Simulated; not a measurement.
# Zn4C4N8, a composed functional: a self-consistent calculation at fixed positions

Program: an electronic-structure code (development build), plane waves with its own PAW datasets. The cell matches entry 2011885 of the Crystallography Open Database, at 1.029 times its volume per atom.

## Input

Lengths are in Å, energies in eV and positions fractional. Keys for the starting density, mixing and convergence are left out.

```yaml
crystal:
  lattice:
    - [0.0, 0.0, 5.485677]
    - [4.445116, -4.445116, 2.742838]
    - [4.445116, 4.445116, -2.742838]
  atoms:
    - { symbol: Zn, position: [0.375, 0.70308, 0.20308] }
    - { symbol: Zn, position: [0.92192, 0.20308, 0.29692] }
    - { symbol: Zn, position: [0.875, 0.29692, 0.79692] }
    - { symbol: Zn, position: [0.82808, 0.79692, 0.70308] }
    - { symbol: C, position: [0.4425, 0.6825, 0.8175] }
    - { symbol: C, position: [0.875, 0.8175, 0.3175] }
    - { symbol: C, position: [0.3075, 0.3175, 0.1825] }
    - { symbol: C, position: [0.375, 0.1825, 0.6825] }
    - { symbol: "N", position: [0.2425, 0.7364, 0.8804] }
    - { symbol: "N", position: [0.0211, 0.8804, 0.2636] }
    - { symbol: "N", position: [0.0985, 0.2636, 0.1196] }
    - { symbol: "N", position: [0.6379, 0.1196, 0.7364] }
    - { symbol: "N", position: [0.5075, 0.3804, 0.2364] }
    - { symbol: "N", position: [0.7289, 0.7636, 0.3804] }
    - { symbol: "N", position: [0.6515, 0.6196, 0.7636] }
    - { symbol: "N", position: [0.1121, 0.2364, 0.6196] }
kpoints:
  mp_grid: { grid: [4, 3, 3], shift: [0.0, 0.0, 0.0] }
magnetization:
  spin_polarized: false
scf:
  occupations: { method: tetrahedron }
  lower_state_search: "off"
hamiltonian:
  pseudopotentials: { kind: paw }
  xc: { exchange: r2scan, correlation: pbe }
basis:
  ecutwfc: 500
```

## Result

- Free energy: -17388.3946 eV per cell, -1086.7747 eV per atom (its zero depends on the PAW datasets)
- Valence electrons: 104
- k-points at the start of the run: 14
- Spin: not polarised

Electrons near each atom are the smooth valence density's integral over a sphere (radii in Å: Zn 1.40, C 1.06, N 1.02). The spheres may overlap, only waves up to 11 Å⁻¹ are summed, and the values aren't ionic charges.

| Atom | Electrons |
|---|---|
| Zn 1 | 11.59 |
| Zn 2 | 11.59 |
| Zn 3 | 11.59 |
| Zn 4 | 11.59 |
| C 5 | 5.17 |
| C 6 | 5.17 |
| C 7 | 5.17 |
| C 8 | 5.17 |
| N 9 | 5.38 |
| N 10 | 5.38 |
| N 11 | 5.38 |
| N 12 | 5.38 |
| N 13 | 5.38 |
| N 14 | 5.38 |
| N 15 | 5.38 |
| N 16 | 5.38 |

Long-wave Fourier components of the smooth valence density, as its integral over the cell times exp(-iG·r), in electrons:

| h k l | d, Å | Re | Im |
|---|---|---|---|
| 1 0 0 | 4.668 | 10.9 | 10.9 |
| 1 1 0 | 4.668 | 10.9 | -10.9 |
| 1 0 -1 | 4.668 | 10.9 | -10.9 |
| 1 1 -1 | 4.668 | 10.9 | 10.9 |
| 0 1 1 | 4.445 | -7.38 | 0.00 |
| 0 1 -1 | 4.445 | -7.38 | 0.00 |
| 1 1 1 | 3.219 | 9.59 | -19.0 |
| 1 2 0 | 3.219 | -19.0 | 9.59 |
| 1 -1 -1 | 3.219 | -19.0 | 9.59 |
| 1 0 1 | 3.219 | -19.0 | -9.59 |
| 1 0 -2 | 3.219 | 9.59 | -19.0 |
| 1 2 -1 | 3.219 | 9.59 | 19.0 |
| 1 -1 0 | 3.219 | 9.59 | 19.0 |
| 1 1 -2 | 3.219 | -19.0 | -9.59 |

This state isn't known to be the ground state.
